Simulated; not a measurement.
# SeMg, ωPBEh: a self-consistent calculation at fixed positions

Program: an electronic-structure code (development build), plane waves with its own PAW datasets. The system is an isolated atom, molecule or cluster in a periodic box.

## Input

Lengths are in Å, energies in eV and positions fractional. Keys for the starting density, mixing and convergence are left out.

```yaml
crystal:
  lattice:
    - [11.392238, 0.0, 0.0]
    - [0.0, 11.392238, 0.0]
    - [0.0, 0.0, 11.392238]
  atoms:
    - { symbol: Se, position: [0.5, 0.5, 0.391110977], spin: 1.0 }
    - { symbol: Mg, position: [0.5, 0.5, 0.608889023] }
kpoints:
  mp_grid: { grid: [1, 1, 1], shift: [0, 0, 0] }
magnetization:
  spin_polarized: true
scf:
  occupations: { method: fermi_dirac }
hamiltonian:
  pseudopotentials: { kind: paw }
  xc: wpbeh
basis:
  ecutwfc: 420
total_charge: 1
```

## Result

- Free energy: -7387.2787 eV per cell, -3693.6393 eV per atom (its zero depends on the PAW datasets)
- Energy extrapolated to zero smearing: -7387.2784 eV per cell
- Valence electrons: 25
- k-points at the start of the run: 1
- Spin: collinear
- Total spin moment of the cell: about 1.0 μB

Electrons near each atom are the smooth valence density's integral over a sphere (radii in Å: Se 1.40, Mg 1.40). The spheres may overlap, only waves up to 11 Å⁻¹ are summed, and the values aren't ionic charges. The spin moments are the program's own, from other spheres that don't overlap.

| Atom | Electrons | Spin moment, μB |
|---|---|---|
| Se 1 | 14.62 | 0.54 |
| Mg 2 | 8.56 | -0.02 |

Long-wave Fourier components of the smooth valence density, as its integral over the cell times exp(-iG·r), in electrons:

| h k l | d, Å | Re | Im |
|---|---|---|---|
| 0 0 1 | 11.392 | -19.1 | -4.39 |
| 0 1 0 | 11.392 | -24.3 | 0.00 |
| 1 0 0 | 11.392 | -24.3 | 0.00 |
| 0 1 1 | 8.056 | 18.5 | 4.17 |
| 0 1 -1 | 8.056 | 18.5 | -4.17 |
| 1 0 1 | 8.056 | 18.5 | 4.17 |
| 1 0 -1 | 8.056 | 18.5 | -4.17 |
| 1 1 0 | 8.056 | 23.5 | 0.00 |
| 1 -1 0 | 8.056 | 23.7 | 0.00 |
| 1 1 1 | 6.577 | -17.9 | -3.92 |
| 1 1 -1 | 6.577 | -17.9 | 3.92 |
| 1 -1 1 | 6.577 | -18.1 | -4.00 |
| 1 -1 -1 | 6.577 | -18.1 | 4.00 |
| 0 0 2 | 5.696 | 5.07 | 5.86 |

This state isn't known to be the ground state.
